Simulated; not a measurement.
# Yb4Cd2Sb4, PBE: a self-consistent calculation at fixed positions

Program: an electronic-structure code (development build), plane waves with its own PAW datasets. The cell is disordered. It was generated, and needn't be a real material.

## Input

Lengths are in Å, energies in eV and positions fractional. Keys for the starting density, mixing and convergence are left out.

```yaml
crystal:
  lattice:
    - [7.589288, 0.026281, 0.961907]
    - [-0.169896, 7.329139, 0.411935]
    - [0.441333, 1.164122, 5.719754]
  atoms:
    - { symbol: Yb, position: [0.973092, 0.252399, 0.751601] }
    - { symbol: Yb, position: [0.984782, 0.73972, 0.497675] }
    - { symbol: Yb, position: [0.221646, 0.86138, 0.896378] }
    - { symbol: Yb, position: [0.466976, 0.510503, 0.183145] }
    - { symbol: Cd, position: [0.796442, 0.132637, 0.345238] }
    - { symbol: Cd, position: [0.898184, 0.536687, 0.09777] }
    - { symbol: Sb, position: [0.188149, 0.179589, 0.187975] }
    - { symbol: Sb, position: [0.548138, 0.025915, 0.069129] }
    - { symbol: Sb, position: [0.580677, 0.373634, 0.692996] }
    - { symbol: Sb, position: [0.564338, 0.779044, 0.534474] }
kpoints:
  mp_grid: { grid: [3, 3, 3], shift: [0.5, 0.0, 0.0] }
magnetization:
  spin_polarized: false
scf:
  occupations: { method: fermi_dirac }
  lower_state_search: "off"
hamiltonian:
  pseudopotentials: { kind: paw }
  xc: pbe
basis:
  ecutwfc: 420
```

## Result

- Free energy: -97628.8812 eV per cell, -9762.8881 eV per atom (its zero depends on the PAW datasets)
- Energy extrapolated to zero smearing: -97628.6683 eV per cell
- Valence electrons: 196
- k-points at the start of the run: 14
- Spin: not polarised

Electrons near each atom are the smooth valence density's integral over a sphere (radii in Å: Yb 1.40, Cd 1.40, Sb 1.40). The spheres may overlap, only waves up to 11 Å⁻¹ are summed, and the values aren't ionic charges.

| Atom | Electrons |
|---|---|
| Yb 1 | 21.99 |
| Yb 2 | 21.99 |
| Yb 3 | 22.03 |
| Yb 4 | 21.98 |
| Cd 5 | 18.78 |
| Cd 6 | 18.74 |
| Sb 7 | 13.12 |
| Sb 8 | 13.12 |
| Sb 9 | 13.14 |
| Sb 10 | 13.15 |

Long-wave Fourier components of the smooth valence density, as its integral over the cell times exp(-iG·r), in electrons:

| h k l | d, Å | Re | Im |
|---|---|---|---|
| 1 0 0 | 7.482 | 14.3 | 11.8 |
| 0 1 0 | 7.091 | -3.10 | -1.87 |
| 0 0 1 | 5.541 | 8.45 | -12.9 |
| 1 -1 0 | 5.324 | -10.4 | -7.90 |
| 0 1 1 | 5.047 | -4.15 | -2.83 |
| 1 1 0 | 4.986 | 23.3 | -16.9 |
| 1 0 1 | 4.976 | -2.13 | -11.7 |
| 1 1 1 | 4.492 | 17.6 | -13.4 |
| 1 0 -1 | 4.066 | -19.0 | -41.7 |
| 1 -1 -1 | 3.932 | -21.8 | 3.74 |
| 0 1 -1 | 3.903 | -2.21 | -19.2 |
| 1 -1 1 | 3.753 | -8.91 | -29.6 |
| 2 0 0 | 3.741 | 40.4 | 4.06 |
| 0 2 0 | 3.546 | -15.5 | -5.09 |

This state isn't known to be the ground state.
